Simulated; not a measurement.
# TaGe2, HSE06: a self-consistent calculation at fixed positions

Program: an electronic-structure code (development build), plane waves with its own PAW datasets. The cell is a known structure type with other elements put in, then strained and with its atoms displaced. It was generated, and needn't be a real material.

## Input

Lengths are in Å, energies in eV and positions fractional. Keys for the starting density, mixing and convergence are left out.

```yaml
crystal:
  lattice:
    - [-0.012122, 2.930663, 2.938225]
    - [2.842083, 0.02363, 2.902473]
    - [2.868965, 2.921794, -0.003253]
  atoms:
    - { symbol: Ta, position: [0.016856, 0.967253, 0.013825] }
    - { symbol: Ge, position: [0.253527, 0.26266, 0.268661] }
    - { symbol: Ge, position: [0.769724, 0.75361, 0.739519] }
kpoints:
  mp_grid: { grid: [3, 3, 3], shift: [0, 0, 0] }
magnetization:
  spin_polarized: false
scf:
  occupations: { method: fermi_dirac }
hamiltonian:
  pseudopotentials: { kind: paw }
  xc: hse06
basis:
  ecutwfc: 420
```

## Result

The hybrid ran on the mesh above. Its free energy and density were then corrected to a 5×5×5 mesh, by adding the change that a PBE run showed between the two meshes.

- Free energy: -18521.4327 eV per cell, -6173.8109 eV per atom (its zero depends on the PAW datasets)
- Valence electrons: 41
- k-points at the start of the run: 14
- Spin: not polarised

Electrons near each atom are the smooth valence density's integral over a sphere (radii in Å: Ta 1.40, Ge 1.40). The spheres may overlap, only waves up to 11 Å⁻¹ are summed, and the values aren't ionic charges.

| Atom | Electrons |
|---|---|
| Ta 1 | 11.89 |
| Ge 2 | 13.50 |
| Ge 3 | 13.47 |

Long-wave Fourier components of the smooth valence density, as its integral over the cell times exp(-iG·r), in electrons:

| h k l | d, Å | Re | Im |
|---|---|---|---|
| 1 0 0 | 3.369 | 8.53 | -0.88 |
| 0 0 1 | 3.356 | 5.57 | -0.62 |
| 1 1 1 | 3.350 | 8.89 | -0.08 |
| 0 1 0 | 3.314 | 6.64 | 1.60 |
| 1 1 0 | 2.922 | -12.6 | 3.06 |
| 1 0 1 | 2.914 | -12.7 | 0.63 |
| 0 1 1 | 2.861 | -12.5 | 2.23 |
| 2 1 1 | 2.075 | 18.4 | -3.69 |
| 1 0 -1 | 2.058 | 18.4 | -0.78 |
| 0 1 -1 | 2.052 | 18.2 | 0.62 |
| 1 1 2 | 2.047 | 18.0 | -2.83 |
| 1 -1 0 | 2.036 | 18.2 | -1.39 |
| 1 2 1 | 2.031 | 17.9 | -2.20 |
| 2 1 0 | 1.769 | 1.59 | 0.24 |

This state isn't known to be the ground state.
